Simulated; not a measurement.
# Te2Ni2Y7, r2SCAN with spin-orbit coupling: a self-consistent calculation at fixed positions

Program: an electronic-structure code (development build), plane waves with its own PAW datasets. The cell is a known structure type with other elements put in, then strained and with its atoms displaced. It was generated, and needn't be a real material.

## Input

Lengths are in Å, energies in eV and positions fractional. Keys for the starting density, mixing and convergence are left out.

```yaml
crystal:
  lattice:
    - [-1.902541, 7.684985, 4.89573]
    - [4.026352, 0.016761, 0.063105]
    - [1.968789, 7.706778, -4.903826]
  atoms:
    - { symbol: Te, position: [0.329136, 0.367488, 0.647222] }
    - { symbol: Ni, position: [0.316513, 0.075993, 0.114687] }
    - { symbol: Ni, position: [0.846027, 0.092233, 0.687819] }
    - { symbol: Te, position: [0.738837, 0.248629, 0.266098] }
    - { symbol: "Y", position: [0.103013, 0.762126, 0.637832] }
    - { symbol: "Y", position: [0.368462, 0.747398, 0.920505] }
    - { symbol: "Y", position: [0.977003, 0.020863, 0.005747] }
    - { symbol: "Y", position: [0.683789, 0.508677, 0.57424] }
    - { symbol: "Y", position: [0.454098, 0.588006, 0.270642] }
    - { symbol: "Y", position: [0.718258, 0.396686, 0.947911] }
    - { symbol: "Y", position: [0.033673, 0.334933, 0.320331] }
kpoints:
  mp_grid: { grid: [2, 5, 2], shift: [0.5, 0.0, 0.5] }
magnetization:
  noncollinear: true
  spin_orbit: true
scf:
  occupations: { method: fermi_dirac, width: 0.1214 }
hamiltonian:
  pseudopotentials: { kind: paw_fr }
  xc: r2scan
basis:
  ecutwfc: 500
```

## Result

- Free energy: -52646.4799 eV per cell, -4786.0436 eV per atom (its zero depends on the PAW datasets)
- Energy extrapolated to zero smearing: -52646.2513 eV per cell
- Valence electrons: 145
- k-points at the start of the run: 10
- Spin: spinor wavefunctions, with every site's spin moment under 0.01 μB

Electrons near each atom are the smooth valence density's integral over a sphere (radii in Å: Te 1.40, Ni 1.38, Y 1.40). The spheres may overlap, only waves up to 11 Å⁻¹ are summed, and the values aren't ionic charges.

| Atom | Electrons |
|---|---|
| Te 1 | 14.35 |
| Ni 2 | 17.55 |
| Ni 3 | 17.46 |
| Te 4 | 14.33 |
| Y 5 | 8.85 |
| Y 6 | 8.88 |
| Y 7 | 8.81 |
| Y 8 | 8.81 |
| Y 9 | 8.78 |
| Y 10 | 8.86 |
| Y 11 | 8.78 |

Long-wave Fourier components of the smooth valence density, as its integral over the cell times exp(-iG·r), in electrons:

| h k l | d, Å | Re | Im |
|---|---|---|---|
| 0 0 1 | 8.306 | 3.25 | 2.53 |
| 1 0 0 | 8.297 | -0.04 | 2.19 |
| 1 0 1 | 7.696 | -9.63 | 0.03 |
| 1 0 -1 | 4.929 | -3.24 | -19.1 |
| 1 0 2 | 4.553 | -16.9 | -8.16 |
| 2 0 1 | 4.549 | -10.2 | 6.14 |
| 0 0 2 | 4.153 | -15.4 | -31.0 |
| 2 0 0 | 4.149 | -24.8 | 29.5 |
| 0 1 1 | 3.902 | 8.80 | 3.41 |
| 1 -1 0 | 3.886 | 1.30 | 2.15 |
| 2 0 2 | 3.848 | 21.8 | 11.0 |
| 0 1 0 | 3.768 | 4.76 | -28.1 |
| 1 -1 -1 | 3.686 | 4.33 | -25.0 |
| 1 1 1 | 3.394 | -23.4 | -5.86 |

This state isn't known to be the ground state.
